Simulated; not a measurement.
# Pd2Si2Th, RPBE with spin-orbit coupling: a self-consistent calculation at fixed positions

Program: an electronic-structure code (development build), plane waves with its own PAW datasets. The cell is strained, with displaced atoms. It was generated, and needn't be a real material.

## Input

Lengths are in Å, energies in eV and positions fractional. Keys for the starting density, mixing and convergence are left out.

```yaml
crystal:
  lattice:
    - [0.010126, 4.254339, 0.024013]
    - [4.245502, 0.010126, -0.041588]
    - [2.17708, 2.103786, -5.035593]
  atoms:
    - { symbol: Pd, position: [0.794759, 0.29737, 0.480934] }
    - { symbol: Pd, position: [0.228867, 0.738857, 0.518872] }
    - { symbol: Si, position: [0.327493, 0.308032, 0.275581] }
    - { symbol: Si, position: [0.626775, 0.658123, 0.733117] }
    - { symbol: Th, position: [0.027577, 0.042013, 0.980922] }
kpoints:
  mp_grid: { grid: [5, 5, 4], shift: [0.5, 0.5, 0.0] }
magnetization:
  noncollinear: true
  spin_orbit: true
scf:
  occupations: { method: fermi_dirac }
hamiltonian:
  pseudopotentials: { kind: paw_fr }
  xc: rpbe
basis:
  ecutwfc: 420
```

## Result

- Free energy: -28571.4391 eV per cell, -5714.2878 eV per atom (its zero depends on the PAW datasets)
- Energy extrapolated to zero smearing: -28571.4053 eV per cell
- Valence electrons: 56
- k-points at the start of the run: 51
- Spin: spinor wavefunctions, with every site's spin moment under 0.01 μB

Electrons near each atom are the smooth valence density's integral over a sphere (radii in Å: Pd 1.40, Si 1.40, Th 1.40). The spheres may overlap, only waves up to 11 Å⁻¹ are summed, and the values aren't ionic charges.

| Atom | Electrons |
|---|---|
| Pd 1 | 17.70 |
| Pd 2 | 17.72 |
| Si 3 | 3.92 |
| Si 4 | 3.66 |
| Th 5 | 8.48 |

Long-wave Fourier components of the smooth valence density, as its integral over the cell times exp(-iG·r), in electrons:

| h k l | d, Å | Re | Im |
|---|---|---|---|
| 0 0 1 | 5.026 | -23.3 | 0.93 |
| 0 1 1 | 3.938 | 4.46 | -1.34 |
| 1 0 0 | 3.934 | 9.28 | -1.80 |
| 1 0 1 | 3.902 | 0.68 | -0.48 |
| 0 1 0 | 3.883 | -1.09 | -1.16 |
| 1 1 1 | 3.012 | -16.6 | 3.55 |
| 1 -1 0 | 2.997 | -17.5 | -0.50 |
| 0 1 2 | 2.655 | 4.92 | -0.16 |
| 1 0 -1 | 2.647 | -2.81 | -0.10 |
| 1 0 2 | 2.618 | 3.07 | 0.32 |
| 0 1 -1 | 2.605 | 9.78 | -1.54 |
| 1 -1 -1 | 2.599 | 23.0 | 0.70 |
| 1 1 2 | 2.591 | 22.6 | -4.23 |
| 1 1 0 | 2.577 | 20.2 | -4.83 |

This state isn't known to be the ground state.
